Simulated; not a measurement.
# SrGaHSi, PBE: a self-consistent calculation at fixed positions

Program: an electronic-structure code (development build), plane waves with its own PAW datasets. The cell is strained, with displaced atoms. It was generated, and needn't be a real material.

## Input

Lengths are in Å, energies in eV and positions fractional. Keys for the starting density, mixing and convergence are left out.

```yaml
crystal:
  lattice:
    - [2.00334, 3.650718, 0.046582]
    - [-2.01552, 3.65775, 0.01819]
    - [0.033913, 0.044668, 4.890752]
  atoms:
    - { symbol: Sr, position: [0.020735, 0.000344, 0.991842] }
    - { symbol: Ga, position: [0.665725, 0.657544, 0.551021] }
    - { symbol: H, position: [0.687018, 0.639947, 0.91549] }
    - { symbol: Si, position: [0.350409, 0.334384, 0.42495] }
kpoints:
  mp_grid: { grid: [5, 5, 4], shift: [0.5, 0.5, 0.0] }
magnetization:
  spin_polarized: false
scf:
  occupations: { method: cold, width: 0.0743 }
  lower_state_search: "off"
hamiltonian:
  pseudopotentials: { kind: paw }
  xc: pbe
basis:
  ecutwfc: 420
```

## Result

- Free energy: -7980.4279 eV per cell, -1995.1070 eV per atom (its zero depends on the PAW datasets)
- Energy extrapolated to zero smearing: -7980.4279 eV per cell
- Valence electrons: 28
- k-points at the start of the run: 51
- Spin: not polarised

Electrons near each atom are the smooth valence density's integral over a sphere (radii in Å: Sr 1.40, Ga 1.40, H 0.66, Si 1.40). The spheres may overlap, only waves up to 11 Å⁻¹ are summed, and the values aren't ionic charges.

| Atom | Electrons |
|---|---|
| Sr 1 | 8.12 |
| Ga 2 | 12.27 |
| H 3 | 0.68 |
| Si 4 | 3.39 |

Long-wave Fourier components of the smooth valence density, as its integral over the cell times exp(-iG·r), in electrons:

| h k l | d, Å | Re | Im |
|---|---|---|---|
| 0 0 1 | 4.890 | -4.95 | 3.13 |
| 1 1 0 | 3.654 | 0.07 | -8.79 |
| 0 1 0 | 3.527 | -1.29 | 7.39 |
| 1 0 0 | 3.516 | -0.85 | 7.17 |
| 1 1 1 | 2.953 | 11.8 | 4.67 |
| 1 1 -1 | 2.902 | 4.91 | 6.65 |
| 1 0 1 | 2.883 | 5.80 | -7.65 |
| 0 1 -1 | 2.865 | 12.0 | -4.55 |
| 0 1 1 | 2.855 | 5.98 | -7.15 |
| 1 0 -1 | 2.827 | 11.7 | -5.50 |
| 0 0 2 | 2.445 | 10.4 | -3.58 |
| 1 2 0 | 2.086 | 10.2 | 0.62 |
| 2 1 0 | 2.080 | 10.1 | -0.22 |
| 1 1 2 | 2.049 | -3.52 | -3.72 |

This state isn't known to be the ground state.
